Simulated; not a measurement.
# Gd2O2, PBE: a self-consistent calculation at fixed positions

Program: an electronic-structure code (development build), plane waves with its own PAW datasets. The cell is strained, with displaced atoms. It was generated, and needn't be a real material.

## Input

Lengths are in Å, energies in eV and positions fractional. Keys for the starting density, mixing and convergence are left out.

```yaml
crystal:
  lattice:
    - [-2.781292, 0.000324, 2.738603]
    - [2.799868, 0.006757, 2.757179]
    - [0.006432, 5.602004, 0.007081]
  atoms:
    - { symbol: Gd, position: [0.014926, 0.02696, 0.008709] }
    - { symbol: Gd, position: [0.49347, 0.467924, 0.500141] }
    - { symbol: O, position: [0.991536, 0.5221, 0.243926] }
    - { symbol: O, position: [0.499518, 0.010745, 0.752759] }
kpoints:
  mp_grid: { grid: [5, 5, 3], shift: [0.0, 0.0, 0.0] }
magnetization:
  spin_polarized: true
scf:
  occupations: { method: fermi_dirac }
hamiltonian:
  pseudopotentials: { kind: paw }
  xc: pbe
basis:
  ecutwfc: 420
```

## Result

- Free energy: -19804.9019 eV per cell, -4951.2255 eV per atom (its zero depends on the PAW datasets)
- Energy extrapolated to zero smearing: -19804.8433 eV per cell
- Valence electrons: 48
- k-points at the start of the run: 38
- Spin: collinear
- Total spin moment of the cell: about 1.3 μB

Electrons near each atom are the smooth valence density's integral over a sphere (radii in Å: Gd 1.40, O 0.95). The spheres may overlap, only waves up to 11 Å⁻¹ are summed, and the values aren't ionic charges. The spin moments are the program's own, from other spheres that don't overlap.

| Atom | Electrons | Spin moment, μB |
|---|---|---|
| Gd 1 | 15.72 | -6.55 |
| Gd 2 | 15.70 | 6.77 |
| O 3 | 5.62 | 0.03 |
| O 4 | 5.62 | 0.02 |

Long-wave Fourier components of the smooth valence density, as its integral over the cell times exp(-iG·r), in electrons:

| h k l | d, Å | Re | Im |
|---|---|---|---|
| 0 0 1 | 5.602 | 0.29 | -0.80 |
| 0 1 0 | 3.929 | 0.13 | -4.30 |
| 1 0 0 | 3.903 | -0.06 | -1.44 |
| 0 1 1 | 3.222 | 22.5 | 9.09 |
| 0 1 -1 | 3.212 | 20.8 | -8.37 |
| 1 0 1 | 3.203 | 22.3 | -10.5 |
| 1 0 -1 | 3.202 | 21.9 | 9.40 |
| 0 0 2 | 2.801 | 10.9 | -1.28 |
| 1 -1 0 | 2.791 | 10.8 | -1.98 |
| 1 1 0 | 2.748 | 10.1 | 0.45 |
| 1 -1 -1 | 2.500 | 0.30 | 2.57 |
| 1 -1 1 | 2.495 | -0.55 | 1.51 |
| 1 1 1 | 2.470 | -0.30 | -4.79 |
| 1 1 -1 | 2.465 | -0.21 | -3.88 |

This state isn't known to be the ground state.
